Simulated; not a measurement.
# NdCuGa3WCl6, PBE: a self-consistent calculation at fixed positions

Program: an electronic-structure code (development build), plane waves with its own PAW datasets. The cell is a stack of two films. It was generated, and needn't be a real material.

## Input

Lengths are in Å, energies in eV and positions fractional. Keys for the starting density, mixing and convergence are left out.

```yaml
crystal:
  lattice:
    - [6.143967, 0.133792, 0.105664]
    - [2.705594, -5.368543, 0.040183]
    - [0.151183, 0.014105, 9.172301]
  atoms:
    - { symbol: Nd, position: [0.654782, 0.916347, 0.248498] }
    - { symbol: Cu, position: [0.450787, 0.52033, 0.245656] }
    - { symbol: Ga, position: [0.893621, 0.293894, 0.238921] }
    - { symbol: Ga, position: [0.17499, 0.403274, 0.066057] }
    - { symbol: Ga, position: [0.172402, 0.923402, 0.085111] }
    - { symbol: W, position: [0.216897, 0.724797, 0.662235] }
    - { symbol: Cl, position: [0.353803, 0.794499, 0.883395] }
    - { symbol: Cl, position: [0.517943, 0.725172, 0.537669] }
    - { symbol: Cl, position: [0.449483, 0.310662, 0.721761] }
    - { symbol: Cl, position: [0.090668, 0.662752, 0.416594] }
    - { symbol: Cl, position: [0.923517, 0.724972, 0.793318] }
    - { symbol: Cl, position: [0.009374, 0.107718, 0.628266] }
kpoints:
  mp_grid: { grid: [3, 4, 2], shift: [0.0, 0.0, 0.0] }
magnetization:
  spin_polarized: false
scf:
  occupations: { method: fermi_dirac }
  lower_state_search: "off"
hamiltonian:
  pseudopotentials: { kind: paw }
  xc: pbe
basis:
  ecutwfc: 420
```

## Result

- Free energy: -42169.1090 eV per cell, -3514.0924 eV per atom (its zero depends on the PAW datasets)
- Energy extrapolated to zero smearing: -42168.6439 eV per cell
- Valence electrons: 128
- k-points at the start of the run: 14
- Spin: not polarised

Electrons near each atom are the smooth valence density's integral over a sphere (radii in Å: Nd 1.40, Cu 1.40, Ga 1.40, W 1.40, Cl 1.28). The spheres may overlap, only waves up to 11 Å⁻¹ are summed, and the values aren't ionic charges.

| Atom | Electrons |
|---|---|
| Nd 1 | 11.44 |
| Cu 2 | 18.37 |
| Ga 3 | 11.94 |
| Ga 4 | 11.74 |
| Ga 5 | 12.19 |
| W 6 | 13.12 |
| Cl 7 | 6.43 |
| Cl 8 | 6.43 |
| Cl 9 | 6.26 |
| Cl 10 | 6.27 |
| Cl 11 | 6.41 |
| Cl 12 | 6.41 |

Long-wave Fourier components of the smooth valence density, as its integral over the cell times exp(-iG·r), in electrons:

| h k l | d, Å | Re | Im |
|---|---|---|---|
| 0 0 1 | 9.168 | 5.68 | -23.6 |
| 1 0 0 | 5.545 | 0.27 | -27.0 |
| 0 1 0 | 5.426 | -13.1 | 18.8 |
| 1 1 0 | 5.138 | 26.3 | 1.80 |
| 1 0 1 | 4.812 | 15.7 | -3.57 |
| 1 0 -1 | 4.680 | -4.94 | -19.4 |
| 0 1 -1 | 4.674 | 14.1 | -19.0 |
| 0 1 1 | 4.666 | -10.3 | 2.96 |
| 0 0 2 | 4.584 | -31.2 | -26.5 |
| 1 1 1 | 4.535 | -14.0 | -5.49 |
| 1 1 -1 | 4.431 | 0.29 | -0.24 |
| 1 0 2 | 3.589 | -2.96 | -23.2 |
| 0 1 -2 | 3.505 | 16.1 | 7.23 |
| 0 1 2 | 3.498 | 5.66 | 1.23 |

This state isn't known to be the ground state.
